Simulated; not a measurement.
# K2Cl2O6, a composed functional: a self-consistent calculation at fixed positions

Program: an electronic-structure code (development build), plane waves with its own PAW datasets. The cell matches entry 2106873 of the Crystallography Open Database, at 1.014 times its volume per atom.

## Input

Lengths are in Å, energies in eV and positions fractional. Keys for the starting density, mixing and convergence are left out.

```yaml
crystal:
  lattice:
    - [4.651443, 0.0, 0.0]
    - [0.0, 5.593787, 0.0]
    - [2.205698, 0.0, 6.643768]
  atoms:
    - { symbol: K, position: [0.6469, 0.25, 0.7086] }
    - { symbol: K, position: [0.3531, 0.75, 0.2914] }
    - { symbol: Cl, position: [0.9465, 0.25, 0.1745] }
    - { symbol: Cl, position: [0.0535, 0.75, 0.8255] }
    - { symbol: O, position: [0.2844, 0.25, 0.1165] }
    - { symbol: O, position: [0.7156, 0.75, 0.8835] }
    - { symbol: O, position: [0.8399, 0.4639, 0.3057] }
    - { symbol: O, position: [0.1601, 0.9639, 0.6943] }
    - { symbol: O, position: [0.1601, 0.5361, 0.6943] }
    - { symbol: O, position: [0.8399, 0.0361, 0.3057] }
kpoints:
  mp_grid: { grid: [3, 2, 2], shift: [0, 0, 0] }
magnetization:
  spin_polarized: false
scf:
  occupations: { method: fermi_dirac }
hamiltonian:
  pseudopotentials: { kind: paw }
  xc: { exchange: pbesol, correlation: pbesol, exx: { coeff: 0.287 } }
basis:
  ecutwfc: 420
```

## Result

The hybrid ran on the mesh above. Its free energy and density were then corrected to a 4×3×3 mesh, by adding the change that a PBEsol run showed between the two meshes.

- Free energy: -8554.2238 eV per cell, -855.4224 eV per atom (its zero depends on the PAW datasets)
- Valence electrons: 68
- k-points at the start of the run: 8
- Spin: not polarised

Electrons near each atom are the smooth valence density's integral over a sphere (radii in Å: K 1.40, Cl 1.28, O 0.95). The spheres may overlap, only waves up to 11 Å⁻¹ are summed, and the values aren't ionic charges.

| Atom | Electrons |
|---|---|
| K 1 | 7.82 |
| K 2 | 7.82 |
| Cl 3 | 8.94 |
| Cl 4 | 8.94 |
| O 5 | 5.89 |
| O 6 | 5.89 |
| O 7 | 5.90 |
| O 8 | 5.90 |
| O 9 | 5.90 |
| O 10 | 5.90 |

Long-wave Fourier components of the smooth valence density, as its integral over the cell times exp(-iG·r), in electrons:

| h k l | d, Å | Re | Im |
|---|---|---|---|
| 0 0 1 | 6.644 | 1.99 | 0.00 |
| 1 0 0 | 4.415 | 9.82 | 0.00 |
| 1 0 1 | 4.365 | 2.94 | 0.00 |
| 0 1 1 | 4.279 | -6.89 | 0.00 |
| 0 1 -1 | 4.279 | 6.89 | 0.00 |
| 1 1 0 | 3.465 | 5.78 | 0.00 |
| 1 -1 0 | 3.465 | -5.78 | 0.00 |
| 1 1 1 | 3.441 | -22.9 | 0.00 |
| 1 -1 1 | 3.441 | 22.9 | 0.00 |
| 0 0 2 | 3.322 | -27.0 | 0.00 |
| 1 0 -1 | 3.237 | -2.72 | 0.00 |
| 1 0 2 | 3.179 | -18.6 | 0.00 |
| 0 1 2 | 2.856 | -15.6 | 0.00 |
| 0 1 -2 | 2.856 | 15.6 | 0.00 |

This state isn't known to be the ground state.
